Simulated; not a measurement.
# PtSbPr, PBE: a self-consistent calculation at fixed positions

Program: an electronic-structure code (development build), plane waves with its own PAW datasets. The cell is a known structure type with other elements put in, then strained and with its atoms displaced. It was generated, and needn't be a real material.

## Input

Lengths are in Å, energies in eV and positions fractional. Keys for the starting density, mixing and convergence are left out.

```yaml
crystal:
  lattice:
    - [0.003888, 3.380017, 3.396672]
    - [3.326373, 0.038723, 3.361837]
    - [3.325413, 3.344221, 0.039684]
  atoms:
    - { symbol: Pt, position: [0.959587, 0.98735, 0.044754] }
    - { symbol: Sb, position: [0.534056, 0.475998, 0.457987] }
    - { symbol: Pr, position: [0.243984, 0.20762, 0.220792] }
kpoints:
  mp_grid: { grid: [5, 5, 5], shift: [0.0, 0.0, 0.5] }
magnetization:
  spin_polarized: false
scf:
  occupations: { method: fermi_dirac }
  lower_state_search: "off"
hamiltonian:
  pseudopotentials: { kind: paw }
  xc: pbe
basis:
  ecutwfc: 420
```

## Result

- Free energy: -25942.3811 eV per cell, -8647.4604 eV per atom (its zero depends on the PAW datasets)
- Energy extrapolated to zero smearing: -25942.2366 eV per cell
- Valence electrons: 46
- k-points at the start of the run: 63
- Spin: not polarised

Electrons near each atom are the smooth valence density's integral over a sphere (radii in Å: Pt 1.40, Sb 1.40, Pr 1.40). The spheres may overlap, only waves up to 11 Å⁻¹ are summed, and the values aren't ionic charges.

| Atom | Electrons |
|---|---|
| Pt 1 | 16.97 |
| Sb 2 | 13.30 |
| Pr 3 | 10.74 |

Long-wave Fourier components of the smooth valence density, as its integral over the cell times exp(-iG·r), in electrons:

| h k l | d, Å | Re | Im |
|---|---|---|---|
| 1 1 1 | 3.890 | -0.84 | 5.23 |
| 1 0 0 | 3.884 | 2.67 | -1.97 |
| 0 1 0 | 3.831 | 4.56 | -7.75 |
| 0 0 1 | 3.830 | 3.72 | -13.7 |
| 1 1 0 | 3.359 | 14.8 | 1.32 |
| 1 0 1 | 3.342 | 15.3 | -1.29 |
| 0 1 1 | 3.324 | 14.7 | -1.34 |
| 2 1 1 | 2.396 | 18.4 | 4.31 |
| 1 2 1 | 2.364 | 17.5 | 6.02 |
| 1 0 -1 | 2.361 | 17.0 | 0.45 |
| 1 1 2 | 2.358 | 17.2 | 3.57 |
| 1 -1 0 | 2.356 | 18.2 | -1.88 |
| 0 1 -1 | 2.343 | 18.2 | 2.39 |
| 2 2 1 | 2.036 | 1.90 | -0.02 |

This state isn't known to be the ground state.
